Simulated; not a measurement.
# F6LiNdRb2, PBE: a self-consistent calculation at fixed positions

Program: an electronic-structure code (development build), plane waves with its own PAW datasets. The cell is a known structure type with other elements put in, at an estimated volume. It was generated, and needn't be a real material.

## Input

Lengths are in Å, energies in eV and positions fractional. Keys for the starting density, mixing and convergence are left out.

```yaml
crystal:
  lattice:
    - [0.0, 4.34565171, 4.34565171]
    - [4.34565171, 0.0, 4.34565171]
    - [4.34565171, 4.34565171, 0.0]
  atoms:
    - { symbol: F, position: [0.756, 0.244, 0.244] }
    - { symbol: F, position: [0.244, 0.756, 0.244] }
    - { symbol: F, position: [0.244, 0.756, 0.756] }
    - { symbol: F, position: [0.756, 0.244, 0.756] }
    - { symbol: F, position: [0.244, 0.244, 0.756] }
    - { symbol: F, position: [0.756, 0.756, 0.244] }
    - { symbol: Li, position: [0.5, 0.5, 0.5] }
    - { symbol: Nd, position: [0.0, 0.0, 0.0], spin: -1.51 }
    - { symbol: Rb, position: [0.25, 0.25, 0.25] }
    - { symbol: Rb, position: [0.75, 0.75, 0.75] }
kpoints:
  mp_grid: { grid: [4, 4, 4], shift: [0.0, 0.0, 0.0] }
magnetization:
  spin_polarized: true
scf:
  occupations: { method: fermi_dirac, width: 0.0138 }
hamiltonian:
  pseudopotentials: { kind: paw }
  xc: pbe
basis:
  ecutwfc: 420
```

## Result

- Free energy: -18935.4073 eV per cell, -1893.5407 eV per atom (its zero depends on the PAW datasets)
- Valence electrons: 77
- Spin: collinear
- Total spin moment of the cell: about -3.0 μB

Electrons near each atom are the smooth valence density's integral over a sphere (radii in Å: F 0.96, Li 1.40, Nd 1.40, Rb 1.40). The spheres may overlap, only waves up to 11 Å⁻¹ are summed, and the values aren't ionic charges. The spin moments are the program's own, from other spheres that don't overlap.

| Atom | Electrons | Spin moment, μB |
|---|---|---|
| F 1 | 6.74 | 0.00 |
| F 2 | 6.74 | 0.00 |
| F 3 | 6.74 | 0.00 |
| F 4 | 6.74 | 0.00 |
| F 5 | 6.74 | 0.00 |
| F 6 | 6.74 | 0.00 |
| Li 7 | 2.66 | 0.00 |
| Nd 8 | 12.13 | -2.80 |
| Rb 9 | 7.46 | 0.00 |
| Rb 10 | 7.46 | 0.00 |

Long-wave Fourier components of the smooth valence density, as its integral over the cell times exp(-iG·r), in electrons:

| h k l | d, Å | Re | Im |
|---|---|---|---|
| 0 0 1 | 5.018 | 9.38 | 0.00 |
| 0 1 0 | 5.018 | 9.38 | 0.00 |
| 1 0 0 | 5.018 | 9.38 | 0.00 |
| 1 1 1 | 5.018 | 9.38 | 0.00 |
| 0 1 1 | 4.346 | 12.4 | 0.00 |
| 1 0 1 | 4.346 | 12.4 | 0.00 |
| 1 1 0 | 4.346 | 12.4 | 0.00 |
| 0 1 -1 | 3.073 | 6.15 | 0.00 |
| 1 0 -1 | 3.073 | 6.15 | 0.00 |
| 1 1 2 | 3.073 | 6.15 | 0.00 |
| 1 2 1 | 3.073 | 6.15 | 0.00 |
| 1 -1 0 | 3.073 | 6.15 | 0.00 |
| 2 1 1 | 3.073 | 6.15 | 0.00 |
| 0 1 2 | 2.620 | 3.47 | 0.00 |

This state isn't known to be the ground state. An open f shell has many self-consistent states, and a run often ends in a higher one.
